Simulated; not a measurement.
# CoPt2CrPr3Ag3, a composed functional: a self-consistent calculation at fixed positions

Program: an electronic-structure code (development build), plane waves with its own PAW datasets. The cell is a stack of two films. It was generated, and needn't be a real material.

## Input

Lengths are in Å, energies in eV and positions fractional. Keys for the starting density, mixing and convergence are left out.

```yaml
crystal:
  lattice:
    - [5.45211, 0.005164, 0.202866]
    - [0.003616, 3.716332, 0.041797]
    - [0.42594, 0.125312, 11.381552]
  atoms:
    - { symbol: Co, position: [0.407876, 0.400287, 0.038589] }
    - { symbol: Pt, position: [0.659092, 0.858276, 0.195762] }
    - { symbol: Pt, position: [0.14351, 0.939338, 0.165998] }
    - { symbol: Cr, position: [0.915454, 0.398764, 0.062259] }
    - { symbol: Pr, position: [0.197261, 0.443773, 0.37545] }
    - { symbol: Pr, position: [0.697951, 0.488598, 0.627865] }
    - { symbol: Pr, position: [0.184922, 0.473752, 0.848852] }
    - { symbol: Ag, position: [0.740908, 0.907265, 0.386205] }
    - { symbol: Ag, position: [0.190939, 0.932549, 0.618143] }
    - { symbol: Ag, position: [0.678364, 0.942878, 0.879181] }
kpoints:
  mp_grid: { grid: [4, 5, 2], shift: [0.5, 0.5, 0.0] }
magnetization:
  spin_polarized: false
scf:
  occupations: { method: fermi_dirac }
  lower_state_search: "off"
hamiltonian:
  pseudopotentials: { kind: paw }
  xc: { exchange: slater, correlation: lyp }
basis:
  ecutwfc: 420
```

## Result

- Free energy: -74847.9069 eV per cell, -7484.7907 eV per atom (its zero depends on the PAW datasets)
- Energy extrapolated to zero smearing: -74847.1030 eV per cell
- Valence electrons: 163
- k-points at the start of the run: 20
- Spin: not polarised

Electrons near each atom are the smooth valence density's integral over a sphere (radii in Å: Co 1.39, Pt 1.40, Cr 1.40, Pr 1.40, Ag 1.40). The spheres may overlap, only waves up to 11 Å⁻¹ are summed, and the values aren't ionic charges.

| Atom | Electrons |
|---|---|
| Co 1 | 16.46 |
| Pt 2 | 17.03 |
| Pt 3 | 16.98 |
| Cr 4 | 13.27 |
| Pr 5 | 10.34 |
| Pr 6 | 10.34 |
| Pr 7 | 10.52 |
| Ag 8 | 18.37 |
| Ag 9 | 18.06 |
| Ag 10 | 17.99 |

Long-wave Fourier components of the smooth valence density, as its integral over the cell times exp(-iG·r), in electrons:

| h k l | d, Å | Re | Im |
|---|---|---|---|
| 0 0 1 | 11.356 | 19.1 | -17.4 |
| 0 0 2 | 5.678 | 3.96 | -13.1 |
| 1 0 0 | 5.441 | 0.61 | 5.82 |
| 1 0 1 | 5.056 | -0.26 | -2.29 |
| 1 0 -1 | 4.770 | -14.8 | 3.31 |
| 1 0 2 | 4.083 | -25.6 | -11.6 |
| 1 0 -2 | 3.790 | 19.3 | 5.50 |
| 0 0 3 | 3.785 | 1.43 | -0.13 |
| 0 1 0 | 3.716 | 17.8 | 15.0 |
| 0 1 1 | 3.555 | -7.31 | -20.4 |
| 0 1 -1 | 3.509 | -19.6 | -5.84 |
| 1 0 3 | 3.222 | -2.63 | -11.1 |
| 0 1 2 | 3.141 | -22.3 | -15.0 |
| 0 1 -2 | 3.078 | -17.7 | -20.0 |

This state isn't known to be the ground state.
